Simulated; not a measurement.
# PrO2, LDA +U with spin-orbit coupling: a self-consistent calculation at fixed positions

Program: an electronic-structure code (development build), plane waves with its own PAW datasets. The cell is a known structure type with other elements put in, at an estimated volume. It was generated, and needn't be a real material.

## Input

Lengths are in Å, energies in eV and positions fractional. Keys for the starting density, mixing and convergence are left out.

```yaml
crystal:
  lattice:
    - [0.0, 2.67265653, 2.67265653]
    - [2.67265653, 0.0, 2.67265653]
    - [2.67265653, 2.67265653, 0.0]
  atoms:
    - { symbol: Pr, position: [0.0, 0.0, 0.0] }
    - { symbol: O, position: [0.25, 0.25, 0.25] }
    - { symbol: O, position: [0.75, 0.75, 0.75] }
kpoints:
  mp_grid: { grid: [6, 6, 6], shift: [0.0, 0.0, 0.0] }
magnetization:
  noncollinear: true
  spin_orbit: true
scf:
  occupations: { method: fermi_dirac, width: 0.0276 }
hamiltonian:
  pseudopotentials: { kind: paw_fr }
  xc: lda
  hubbard:
    projectors: all-electron-ortho-atomic
    sites: [{ species: Pr, l: f, u_eff: 6.97 }]
    double_counting: amf
basis:
  ecutwfc: 420
```

## Result

- Free energy: -7876.3405 eV per cell, -2625.4468 eV per atom (its zero depends on the PAW datasets)
- Energy extrapolated to zero smearing: -7876.3366 eV per cell
- Valence electrons: 25
- k-points at the start of the run: 112 (the crystal's symmetry wasn't imposed)
- Spin: spinor wavefunctions, with every site's spin moment under 0.01 μB

Electrons near each atom are the smooth valence density's integral over a sphere (radii in Å: Pr 1.40, O 0.95). The spheres may overlap, only waves up to 11 Å⁻¹ are summed, and the values aren't ionic charges.

| Atom | Electrons |
|---|---|
| Pr 1 | 10.73 |
| O 2 | 5.64 |
| O 3 | 5.64 |

Eigenvalues of the Hubbard occupation matrices (spin and orbital together):

- Pr 1 4f: 0.02 0.02 0.02 0.02 0.02 0.02 0.02 0.02 0.02 0.02 0.08 0.08 0.92 0.92

Long-wave Fourier components of the smooth valence density, as its integral over the cell times exp(-iG·r), in electrons:

| h k l | d, Å | Re | Im |
|---|---|---|---|
| 0 0 1 | 3.086 | 5.91 | 0.00 |
| 0 1 0 | 3.086 | 5.91 | 0.00 |
| 1 0 0 | 3.086 | 5.91 | 0.00 |
| 1 1 1 | 3.086 | 5.91 | 0.00 |
| 0 1 1 | 2.673 | -3.53 | 0.00 |
| 1 0 1 | 2.673 | -3.53 | 0.00 |
| 1 1 0 | 2.673 | -3.53 | 0.00 |
| 0 1 -1 | 1.890 | 7.52 | 0.00 |
| 1 0 -1 | 1.890 | 7.52 | 0.00 |
| 1 1 2 | 1.890 | 7.52 | 0.00 |
| 1 2 1 | 1.890 | 7.51 | 0.00 |
| 1 -1 0 | 1.890 | 7.51 | 0.00 |
| 2 1 1 | 1.890 | 7.51 | 0.00 |
| 0 1 2 | 1.612 | 0.94 | 0.00 |

A later search on this cell and these settings reached a lower state, so the state above isn't the ground state. An open f shell has many self-consistent states, and a run often ends in a higher one.
